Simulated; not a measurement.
# La2I4, a composed functional: a self-consistent calculation at fixed positions

Program: an electronic-structure code (development build), plane waves with its own PAW datasets. The cell is a known structure type with other elements put in, at an estimated volume, with no exact symmetry. It was generated, and needn't be a real material.

## Input

Lengths are in Å, energies in eV and positions fractional. Keys for the starting density, mixing and convergence are left out.

```yaml
crystal:
  lattice:
    - [-2.09864419, 2.06887283, 7.0412013]
    - [3.88762981, -0.04784193, -0.0735032]
    - [-0.09568486, 7.79509952, 0.10800512]
  atoms:
    - { symbol: La, position: [0.005627, 0.98262, 7.5e-05] }
    - { symbol: La, position: [0.002746, 0.975037, 0.49741] }
    - { symbol: I, position: [0.717361, 0.371514, 0.324722] }
    - { symbol: I, position: [0.730693, 0.355555, 0.820433] }
    - { symbol: I, position: [0.280969, 0.645484, 0.189617] }
    - { symbol: I, position: [0.271316, 0.663105, 0.683392] }
kpoints:
  mp_grid: { grid: [3, 5, 3], shift: [0.5, 0.0, 0.0] }
magnetization:
  spin_polarized: false
scf:
  occupations: { method: fermi_dirac }
  lower_state_search: "off"
hamiltonian:
  pseudopotentials: { kind: paw }
  xc: { exchange: { rpw86: 0.19, pbe: 0.81 }, correlation: pbe }
basis:
  ecutwfc: 420
```

## Result

- Free energy: -42621.7116 eV per cell, -7103.6186 eV per atom (its zero depends on the PAW datasets)
- Energy extrapolated to zero smearing: -42621.6549 eV per cell
- Valence electrons: 90
- k-points at the start of the run: 23
- Spin: not polarised

Electrons near each atom are the smooth valence density's integral over a sphere (radii in Å: La 1.40, I 1.40). The spheres may overlap, only waves up to 11 Å⁻¹ are summed, and the values aren't ionic charges.

| Atom | Electrons |
|---|---|
| La 1 | 8.22 |
| La 2 | 8.23 |
| I 3 | 15.14 |
| I 4 | 15.14 |
| I 5 | 15.14 |
| I 6 | 15.15 |

Long-wave Fourier components of the smooth valence density, as its integral over the cell times exp(-iG·r), in electrons:

| h k l | d, Å | Re | Im |
|---|---|---|---|
| 0 0 1 | 7.452 | -0.93 | -0.20 |
| 1 0 0 | 6.972 | 7.69 | -0.46 |
| 1 0 1 | 6.052 | -0.11 | 1.94 |
| 1 0 -1 | 4.478 | 0.69 | -1.44 |
| 1 -1 0 | 3.779 | -21.7 | -3.60 |
| 1 0 2 | 3.778 | -19.6 | 1.62 |
| 0 0 2 | 3.726 | -20.5 | 1.98 |
| 0 1 0 | 3.707 | -18.3 | 3.10 |
| 2 0 1 | 3.587 | 0.23 | 0.09 |
| 1 -1 1 | 3.502 | 0.60 | -1.53 |
| 2 0 0 | 3.486 | -32.8 | -0.50 |
| 0 1 1 | 3.409 | 0.67 | 0.69 |
| 1 -1 -1 | 3.252 | 0.00 | 3.74 |
| 0 1 -1 | 3.235 | 0.14 | -2.49 |

This state isn't known to be the ground state.
